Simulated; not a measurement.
# Sr2F12Pb2, a composed functional: a self-consistent calculation at fixed positions

Program: an electronic-structure code (development build), plane waves with its own PAW datasets. The cell is a slab in vacuum. It was generated, and needn't be a real material.

## Input

Lengths are in Å, energies in eV and positions fractional. Keys for the starting density, mixing and convergence are left out.

```yaml
crystal:
  lattice:
    - [5.249246, 0.0, 0.0]
    - [-0.000368, -9.020259, 0.0]
    - [0.0, 0.0, 17.603746]
  atoms:
    - { symbol: Sr, position: [0.030671, 0.992513, 0.105007] }
    - { symbol: Sr, position: [0.996504, 0.493432, 0.10615] }
    - { symbol: F, position: [0.204001, 0.226253, 0.153555] }
    - { symbol: F, position: [0.790212, 0.74891, 0.166783] }
    - { symbol: F, position: [0.782385, 0.259356, 0.044024] }
    - { symbol: F, position: [0.209957, 0.736429, 0.032947] }
    - { symbol: F, position: [0.82187, 0.770283, 0.035058] }
    - { symbol: F, position: [0.182214, 0.259473, 0.048271] }
    - { symbol: F, position: [0.209313, 0.737011, 0.161593] }
    - { symbol: F, position: [0.840783, 0.256758, 0.172757] }
    - { symbol: F, position: [0.011993, 0.485603, 0.247695] }
    - { symbol: F, position: [0.501233, 0.991863, 0.105912] }
    - { symbol: F, position: [0.512131, 0.984635, 0.254279] }
    - { symbol: F, position: [0.444992, 0.49517, 0.257047] }
    - { symbol: Pb, position: [0.537117, 0.236612, 0.263817] }
    - { symbol: Pb, position: [0.517276, 0.747349, 0.253356] }
kpoints:
  mp_grid: { grid: [4, 2, 1], shift: [0.0, 0.0, 0.0] }
magnetization:
  spin_polarized: false
scf:
  occupations: { method: methfessel_paxton, width: 0.0332 }
  lower_state_search: "off"
hamiltonian:
  pseudopotentials: { kind: paw }
  xc: { exchange: r2scan, correlation: pbe }
basis:
  ecutwfc: 500
```

## Result

- Free energy: -40660.9449 eV per cell, -2541.3091 eV per atom (its zero depends on the PAW datasets)
- Energy extrapolated to zero smearing: -40660.9435 eV per cell
- Valence electrons: 132
- k-points at the start of the run: 6
- Spin: not polarised

Electrons near each atom are the smooth valence density's integral over a sphere (radii in Å: Sr 1.40, F 0.96, Pb 1.40). The spheres may overlap, only waves up to 11 Å⁻¹ are summed, and the values aren't ionic charges.

| Atom | Electrons |
|---|---|
| Sr 1 | 7.92 |
| Sr 2 | 7.92 |
| F 3 | 6.62 |
| F 4 | 6.73 |
| F 5 | 6.53 |
| F 6 | 6.50 |
| F 7 | 6.50 |
| F 8 | 6.53 |
| F 9 | 6.70 |
| F 10 | 6.68 |
| F 11 | 6.62 |
| F 12 | 6.63 |
| F 13 | 6.75 |
| F 14 | 6.67 |
| Pb 15 | 11.72 |
| Pb 16 | 11.89 |

Long-wave Fourier components of the smooth valence density, as the integral over the cell of the density times exp(-iG·r), in electrons:

| h k l | d, Å | Re | Im |
|---|---|---|---|
| 0 0 1 | 17.604 | 60.4 | -94.9 |
| 0 1 0 | 9.020 | 0.38 | 0.42 |
| 0 0 2 | 8.802 | -28.6 | -57.6 |
| 0 1 1 | 8.028 | 4.57 | 3.38 |
| 0 1 -1 | 8.028 | 5.84 | -0.78 |
| 0 1 2 | 6.300 | 7.72 | -5.79 |
| 0 1 -2 | 6.300 | 7.46 | 7.20 |
| 0 0 3 | 5.868 | -11.4 | 2.80 |
| 1 0 0 | 5.249 | -2.69 | -0.42 |
| 1 0 1 | 5.030 | 20.4 | 10.7 |
| 1 0 -1 | 5.030 | 19.4 | -14.9 |
| 0 1 3 | 4.919 | -5.14 | -12.4 |
| 0 1 -3 | 4.919 | -0.60 | 11.4 |
| 1 -1 0 | 4.537 | -15.8 | 5.67 |

This state isn't known to be the ground state.
